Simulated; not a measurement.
# F5BaPb, a composed functional: a self-consistent calculation at fixed positions

Program: an electronic-structure code (development build), plane waves with its own PAW datasets. The cell is a crystal's, with a point defect. It was generated, and needn't be a real material.

## Input

Lengths are in Å, energies in eV and positions fractional. Keys for the starting density, mixing and convergence are left out.

```yaml
crystal:
  lattice:
    - [4.963398, 0.012371, -0.030193]
    - [-0.577982, 4.886337, -0.02713]
    - [-0.621628, -0.691647, 4.860346]
  atoms:
    - { symbol: F, position: [0.851173, 0.271956, 0.253611] }
    - { symbol: F, position: [0.292942, 0.853028, 0.291383] }
    - { symbol: F, position: [0.758103, 0.756398, 0.140941] }
    - { symbol: F, position: [0.73629, 0.10834, 0.746379] }
    - { symbol: F, position: [0.120446, 0.703683, 0.727343] }
    - { symbol: Ba, position: [0.512558, 0.500414, 0.503049] }
    - { symbol: Pb, position: [0.010085, 0.015388, 0.01458] }
kpoints:
  mp_grid: { grid: [4, 4, 4], shift: [0.0, 0.0, 0.0] }
magnetization:
  spin_polarized: false
scf:
  occupations: { method: gaussian, width: 0.0227 }
  lower_state_search: "off"
hamiltonian:
  pseudopotentials: { kind: paw }
  xc:
    exchange: { pbe: { weight: 1.0, kappa: 1.073, mu: 0.1145 } }
    correlation: pbesol
basis:
  ecutwfc: 420
```

## Result

- Free energy: -21597.0191 eV per cell, -3085.2884 eV per atom (its zero depends on the PAW datasets)
- Energy extrapolated to zero smearing: -21597.0179 eV per cell
- Valence electrons: 59
- k-points at the start of the run: 36
- Spin: not polarised

Electrons near each atom are the smooth valence density's integral over a sphere (radii in Å: F 0.96, Ba 1.40, Pb 1.40). The spheres may overlap, only waves up to 11 Å⁻¹ are summed, and the values aren't ionic charges.

| Atom | Electrons |
|---|---|
| F 1 | 6.78 |
| F 2 | 6.70 |
| F 3 | 6.78 |
| F 4 | 6.77 |
| F 5 | 6.69 |
| Ba 6 | 7.36 |
| Pb 7 | 12.81 |

Long-wave Fourier components of the smooth valence density, as its integral over the cell times exp(-iG·r), in electrons:

| h k l | d, Å | Re | Im |
|---|---|---|---|
| 1 0 0 | 4.875 | 10.8 | 7.19 |
| 0 0 1 | 4.852 | 5.38 | -5.73 |
| 0 1 0 | 4.835 | 10.6 | 6.39 |
| 1 0 -1 | 3.728 | 11.6 | 3.95 |
| 0 1 -1 | 3.708 | 11.6 | 1.88 |
| 1 -1 0 | 3.690 | -0.83 | 1.80 |
| 1 1 0 | 3.223 | 19.3 | 0.10 |
| 1 0 1 | 3.208 | 13.5 | 5.12 |
| 0 1 1 | 3.198 | 12.4 | 0.34 |
| 1 1 -1 | 2.967 | 16.1 | -2.38 |
| 1 -1 -1 | 2.938 | 10.2 | 4.77 |
| 1 -1 1 | 2.936 | 8.98 | -2.38 |
| 1 1 1 | 2.470 | -15.8 | 1.58 |
| 2 0 0 | 2.438 | -6.81 | 0.76 |

This state isn't known to be the ground state.
